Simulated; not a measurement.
# Rh2Ga2La, r2SCAN: a self-consistent calculation at fixed positions

Program: an electronic-structure code (development build), plane waves with its own PAW datasets. The cell is a known structure type with other elements put in, at an estimated volume. It was generated, and needn't be a real material.

## Input

Lengths are in Å, energies in eV and positions fractional. Keys for the starting density, mixing and convergence are left out.

```yaml
crystal:
  lattice:
    - [0.0, 4.360708, 0.0]
    - [4.360708, 0.0, 0.0]
    - [2.180354, 2.180354, -5.044521]
  atoms:
    - { symbol: Rh, position: [0.75, 0.25, 0.5] }
    - { symbol: Rh, position: [0.25, 0.75, 0.5] }
    - { symbol: Ga, position: [0.375, 0.375, 0.25] }
    - { symbol: Ga, position: [0.625, 0.625, 0.75] }
    - { symbol: La, position: [0.0, 0.0, 0.0] }
kpoints:
  mp_grid: { grid: [5, 5, 4], shift: [0.0, 0.0, 0.0] }
magnetization:
  spin_polarized: false
scf:
  occupations: { method: fermi_dirac }
  lower_state_search: "off"
hamiltonian:
  pseudopotentials: { kind: paw }
  xc: r2scan
basis:
  ecutwfc: 500
```

## Result

- Free energy: -26680.2035 eV per cell, -5336.0407 eV per atom (its zero depends on the PAW datasets)
- Energy extrapolated to zero smearing: -26680.1586 eV per cell
- Valence electrons: 71
- k-points at the start of the run: 33
- Spin: not polarised

Electrons near each atom are the smooth valence density's integral over a sphere (radii in Å: Rh 1.40, Ga 1.40, La 1.40). The spheres may overlap, only waves up to 11 Å⁻¹ are summed, and the values aren't ionic charges.

| Atom | Electrons |
|---|---|
| Rh 1 | 16.31 |
| Rh 2 | 16.31 |
| Ga 3 | 12.40 |
| Ga 4 | 12.40 |
| La 5 | 8.17 |

Long-wave Fourier components of the smooth valence density, as its integral over the cell times exp(-iG·r), in electrons:

| h k l | d, Å | Re | Im |
|---|---|---|---|
| 0 0 1 | 5.045 | -21.4 | 0.00 |
| 0 1 0 | 4.003 | -8.83 | 0.00 |
| 0 1 1 | 4.003 | -8.83 | 0.00 |
| 1 0 0 | 4.003 | -8.83 | 0.00 |
| 1 0 1 | 4.003 | -8.83 | 0.00 |
| 1 1 1 | 3.083 | 0.65 | 0.00 |
| 1 -1 0 | 3.083 | 0.65 | 0.00 |
| 0 1 2 | 2.663 | 15.1 | 0.00 |
| 0 1 -1 | 2.663 | 15.1 | 0.00 |
| 1 0 2 | 2.663 | 15.1 | 0.00 |
| 1 0 -1 | 2.663 | 15.1 | 0.00 |
| 1 1 0 | 2.631 | 22.0 | 0.00 |
| 1 1 2 | 2.631 | 22.0 | 0.00 |
| 1 -1 1 | 2.631 | 22.0 | 0.00 |

This state isn't known to be the ground state.
